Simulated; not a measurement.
# AuHo, PBE: a self-consistent calculation at fixed positions

Program: an electronic-structure code (development build), plane waves with its own PAW datasets. The cell matches entry 1510177 of the Crystallography Open Database, at 1.010 times its volume per atom.

## Input

Lengths are in Å, energies in eV and positions fractional. Keys for the starting density, mixing and convergence are left out.

```yaml
crystal:
  lattice:
    - [3.553094, 0.0, 0.0]
    - [0.0, 3.553094, 0.0]
    - [0.0, 0.0, 3.553094]
  atoms:
    - { symbol: Au, position: [0.0, 0.0, 0.0] }
    - { symbol: Ho, position: [0.5, 0.5, 0.5] }
kpoints:
  mp_grid: { grid: [5, 5, 5], shift: [0.5, 0.5, 0.5] }
magnetization:
  spin_polarized: false
scf:
  occupations: { method: fermi_dirac }
  lower_state_search: "off"
hamiltonian:
  pseudopotentials: { kind: paw }
  xc: pbe
basis:
  ecutwfc: 420
```

## Result

- Free energy: -24468.0837 eV per cell, -12234.0418 eV per atom (its zero depends on the PAW datasets)
- Energy extrapolated to zero smearing: -24467.7432 eV per cell
- Valence electrons: 40
- k-points at the start of the run: 10
- Spin: not polarised

Electrons near each atom are the smooth valence density's integral over a sphere (radii in Å: Au 1.40, Ho 1.40). The spheres may overlap, only waves up to 11 Å⁻¹ are summed, and the values aren't ionic charges.

| Atom | Electrons |
|---|---|
| Au 1 | 17.92 |
| Ho 2 | 19.01 |

Long-wave Fourier components of the smooth valence density, as its integral over the cell times exp(-iG·r), in electrons:

| h k l | d, Å | Re | Im |
|---|---|---|---|
| 0 0 1 | 3.553 | -1.68 | 0.00 |
| 0 1 0 | 3.553 | -1.68 | 0.00 |
| 1 0 0 | 3.553 | -1.68 | 0.00 |
| 0 1 1 | 2.512 | 21.6 | 0.00 |
| 0 1 -1 | 2.512 | 21.6 | 0.00 |
| 1 0 1 | 2.512 | 21.6 | 0.00 |
| 1 0 -1 | 2.512 | 21.6 | 0.00 |
| 1 1 0 | 2.512 | 21.6 | 0.00 |
| 1 -1 0 | 2.512 | 21.6 | 0.00 |
| 1 1 1 | 2.051 | -2.52 | 0.00 |
| 1 1 -1 | 2.051 | -2.52 | 0.00 |
| 1 -1 1 | 2.051 | -2.52 | 0.00 |
| 1 -1 -1 | 2.051 | -2.52 | 0.00 |
| 0 0 2 | 1.776 | 13.7 | 0.00 |

This state isn't known to be the ground state.
